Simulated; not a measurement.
# Ca4Si4Mg4, a composed functional: a self-consistent calculation at fixed positions

Program: an electronic-structure code (development build), plane waves with its own PAW datasets. The cell is strained, with displaced atoms. It was generated, and needn't be a real material.

## Input

Lengths are in Å, energies in eV and positions fractional. Keys for the starting density, mixing and convergence are left out.

```yaml
crystal:
  lattice:
    - [7.33475, -0.257812, -0.296634]
    - [-0.15269, 4.199741, -0.059792]
    - [-0.329955, -0.112297, 7.955683]
  atoms:
    - { symbol: Ca, position: [0.990926, 0.256666, 0.704162] }
    - { symbol: Ca, position: [0.448789, 0.692737, 0.153162] }
    - { symbol: Ca, position: [0.525705, 0.262015, 0.810966] }
    - { symbol: Ca, position: [0.99217, 0.761102, 0.332705] }
    - { symbol: Si, position: [0.291296, 0.250642, 0.399867] }
    - { symbol: Si, position: [0.22864, 0.756085, 0.907312] }
    - { symbol: Si, position: [0.770115, 0.254049, 0.117227] }
    - { symbol: Si, position: [0.735937, 0.785097, 0.60763] }
    - { symbol: Mg, position: [0.122282, 0.244089, 0.040126] }
    - { symbol: Mg, position: [0.353749, 0.749195, 0.566898] }
    - { symbol: Mg, position: [0.625567, 0.236995, 0.449442] }
    - { symbol: Mg, position: [0.846927, 0.722667, 0.956007] }
kpoints:
  mp_grid: { grid: [3, 4, 3], shift: [0.0, 0.0, 0.5] }
magnetization:
  spin_polarized: false
scf:
  occupations: { method: fermi_dirac }
  lower_state_search: "off"
hamiltonian:
  pseudopotentials: { kind: paw }
  xc:
    exchange: { pbe: { weight: 1.0, kappa: 1.249, mu: 0.2376 } }
    correlation: pbesol
basis:
  ecutwfc: 420
```

## Result

- Free energy: -17611.2158 eV per cell, -1467.6013 eV per atom (its zero depends on the PAW datasets)
- Energy extrapolated to zero smearing: -17611.1907 eV per cell
- Valence electrons: 96
- k-points at the start of the run: 19
- Spin: not polarised

Electrons near each atom are the smooth valence density's integral over a sphere (radii in Å: Ca 1.40, Si 1.40, Mg 1.40). The spheres may overlap, only waves up to 11 Å⁻¹ are summed, and the values aren't ionic charges.

| Atom | Electrons |
|---|---|
| Ca 1 | 8.61 |
| Ca 2 | 8.64 |
| Ca 3 | 8.56 |
| Ca 4 | 8.53 |
| Si 5 | 3.47 |
| Si 6 | 3.53 |
| Si 7 | 3.41 |
| Si 8 | 3.47 |
| Mg 9 | 9.24 |
| Mg 10 | 9.19 |
| Mg 11 | 9.24 |
| Mg 12 | 9.21 |

Long-wave Fourier components of the smooth valence density, as the integral over the cell of the density times exp(-iG·r), in electrons:

| h k l | d, Å | Re | Im |
|---|---|---|---|
| 0 0 1 | 7.933 | 2.06 | 2.60 |
| 1 0 0 | 7.301 | 0.06 | 0.04 |
| 1 0 -1 | 5.610 | 11.5 | 0.46 |
| 1 0 1 | 5.162 | 7.33 | -0.61 |
| 0 1 0 | 4.190 | -2.76 | -0.57 |
| 0 0 2 | 3.966 | 11.1 | -0.60 |
| 0 1 -1 | 3.756 | -12.6 | -0.43 |
| 1 -1 0 | 3.755 | -1.30 | -0.35 |
| 0 1 1 | 3.656 | 5.41 | 0.59 |
| 2 0 0 | 3.651 | 12.8 | 3.10 |
| 1 0 -2 | 3.614 | 8.39 | -3.24 |
| 1 1 0 | 3.525 | 4.84 | 0.59 |
| 2 0 -1 | 3.427 | 2.81 | 0.03 |
| 1 -1 -1 | 3.412 | 17.3 | 4.97 |

This state isn't known to be the ground state.
